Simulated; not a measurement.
# Te4Au2Br2, a composed functional: a self-consistent calculation at fixed positions

Program: an electronic-structure code (development build), plane waves with its own PAW datasets. The cell is a known structure type with other elements put in, then strained and with its atoms displaced. It was generated, and needn't be a real material.

## Input

Lengths are in Å, energies in eV and positions fractional. Keys for the starting density, mixing and convergence are left out.

```yaml
crystal:
  lattice:
    - [4.004912, -0.038468, 0.086579]
    - [2.059235, -5.886932, 0.013882]
    - [-0.188946, -0.043481, -9.094276]
  atoms:
    - { symbol: Te, position: [0.609121, 0.830247, 0.940676] }
    - { symbol: Te, position: [0.393641, 0.184213, 0.419478] }
    - { symbol: Te, position: [0.342134, 0.182852, 0.058321] }
    - { symbol: Te, position: [0.608342, 0.793735, 0.515637] }
    - { symbol: Au, position: [0.014599, 0.871469, 0.792138] }
    - { symbol: Au, position: [0.910144, 0.163603, 0.266639] }
    - { symbol: Br, position: [0.804413, 0.335648, 0.742854] }
    - { symbol: Br, position: [0.160837, 0.680388, 0.231796] }
kpoints:
  mp_grid: { grid: [5, 3, 2], shift: [0.5, 0.5, 0.0] }
magnetization:
  spin_polarized: false
scf:
  occupations: { method: fermi_dirac, width: 0.0255 }
  lower_state_search: "off"
hamiltonian:
  pseudopotentials: { kind: paw }
  xc: { exchange: { rpw86: 0.87, pbe: 0.13 }, correlation: vwn5 }
basis:
  ecutwfc: 420
```

## Result

- Free energy: -60665.3021 eV per cell, -7583.1628 eV per atom (its zero depends on the PAW datasets)
- Energy extrapolated to zero smearing: -60665.2998 eV per cell
- Valence electrons: 116
- k-points at the start of the run: 16
- Spin: not polarised

Electrons near each atom are the smooth valence density's integral over a sphere (radii in Å: Te 1.40, Au 1.40, Br 1.40). The spheres may overlap, only waves up to 11 Å⁻¹ are summed, and the values aren't ionic charges.

| Atom | Electrons |
|---|---|
| Te 1 | 14.67 |
| Te 2 | 14.52 |
| Te 3 | 14.37 |
| Te 4 | 14.18 |
| Au 5 | 18.14 |
| Au 6 | 18.21 |
| Br 7 | 6.11 |
| Br 8 | 6.13 |

Long-wave Fourier components of the smooth valence density, as the integral over the cell of the density times exp(-iG·r), in electrons:

| h k l | d, Å | Re | Im |
|---|---|---|---|
| 0 0 1 | 9.088 | 3.17 | -6.09 |
| 0 1 0 | 5.867 | 35.7 | -1.81 |
| 0 1 1 | 4.952 | -25.7 | 2.75 |
| 0 1 -1 | 4.906 | 34.6 | 2.46 |
| 0 0 2 | 4.544 | -0.78 | 17.4 |
| 1 1 0 | 3.810 | -12.6 | -0.36 |
| 1 0 0 | 3.765 | -3.06 | 4.33 |
| 0 1 2 | 3.611 | -3.54 | 17.8 |
| 0 1 -2 | 3.574 | 5.66 | -2.96 |
| 1 1 -1 | 3.561 | 2.69 | 0.95 |
| 1 0 -1 | 3.533 | 12.7 | -7.70 |
| 1 1 1 | 3.468 | -3.98 | 4.96 |
| 1 0 1 | 3.426 | -2.82 | -1.26 |
| 0 0 3 | 3.029 | -6.52 | -3.76 |

This state isn't known to be the ground state.
